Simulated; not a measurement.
# Sm3In3Mg3, PBE: a self-consistent calculation at fixed positions

Program: an electronic-structure code (development build), plane waves with its own PAW datasets. The cell matches entry 7222788 of the Crystallography Open Database, at 0.969 times its volume per atom.

## Input

Lengths are in Å, energies in eV and positions fractional. Keys for the starting density, mixing and convergence are left out.

```yaml
crystal:
  lattice:
    - [7.53288272, 0.0, 0.0]
    - [-3.76644136, 6.52366642, 0.0]
    - [0.0, 0.0, 4.65350682]
  atoms:
    - { symbol: Sm, position: [0.56823, 0.0, 0.0], spin: 5.0 }
    - { symbol: Sm, position: [0.43177, 0.43177, 0.0], spin: -5.0 }
    - { symbol: Sm, position: [0.0, 0.56823, 0.0], spin: 5.0 }
    - { symbol: In, position: [0.0, 0.0, 0.0] }
    - { symbol: Mg, position: [0.2428, 0.0, 0.5] }
    - { symbol: Mg, position: [0.7572, 0.7572, 0.5] }
    - { symbol: Mg, position: [0.0, 0.2428, 0.5] }
    - { symbol: In, position: [0.3333, 0.6667, 0.5] }
    - { symbol: In, position: [0.6667, 0.3333, 0.5] }
kpoints:
  mp_grid: { grid: [3, 3, 4], shift: [0.0, 0.0, 0.0] }
magnetization:
  spin_polarized: true
scf:
  occupations: { method: fermi_dirac }
hamiltonian:
  pseudopotentials: { kind: paw }
  xc: pbe
basis:
  ecutwfc: 420
```

## Result

- Free energy: -47301.6816 eV per cell, -5255.7424 eV per atom (its zero depends on the PAW datasets)
- Energy extrapolated to zero smearing: -47301.2699 eV per cell
- Valence electrons: 117
- k-points at the start of the run: 19 (the crystal's symmetry wasn't imposed)
- Spin: collinear
- Total spin moment of the cell: about 5.8 μB

Electrons near each atom are the smooth valence density's integral over a sphere (radii in Å: Sm 1.40, In 1.40, Mg 1.40). The spheres may overlap, only waves up to 11 Å⁻¹ are summed, and the values aren't ionic charges. The spin moments are the program's own, from other spheres that don't overlap.

| Atom | Electrons | Spin moment, μB |
|---|---|---|
| Sm 1 | 13.74 | 5.63 |
| Sm 2 | 13.74 | -5.65 |
| Sm 3 | 13.74 | 5.64 |
| In 4 | 11.62 | -0.01 |
| Mg 5 | 8.99 | 0.00 |
| Mg 6 | 8.98 | -0.01 |
| Mg 7 | 8.98 | 0.00 |
| In 8 | 11.66 | 0.00 |
| In 9 | 11.66 | 0.00 |

Long-wave Fourier components of the smooth valence density, as its integral over the cell times exp(-iG·r), in electrons:

| h k l | d, Å | Re | Im |
|---|---|---|---|
| 1 0 0 | 6.524 | -1.34 | 0.00 |
| 1 -1 0 | 6.524 | -1.36 | 0.00 |
| 0 1 0 | 6.524 | -1.34 | 0.00 |
| 0 0 1 | 4.654 | 0.60 | 0.00 |
| 1 0 1 | 3.788 | 0.99 | 0.00 |
| 1 0 -1 | 3.788 | 0.99 | 0.00 |
| 1 -1 1 | 3.788 | 1.00 | 0.00 |
| 1 -1 -1 | 3.788 | 1.00 | 0.00 |
| 0 1 1 | 3.788 | 0.99 | 0.00 |
| 0 1 -1 | 3.788 | 0.99 | 0.00 |
| 2 -1 0 | 3.766 | 7.90 | -1.80 |
| 1 1 0 | 3.766 | 7.91 | 1.80 |
| 1 -2 0 | 3.766 | 7.90 | 1.80 |
| 2 0 0 | 3.262 | 14.3 | 0.00 |

This state isn't known to be the ground state. An open f shell has many self-consistent states, and a run often ends in a higher one.
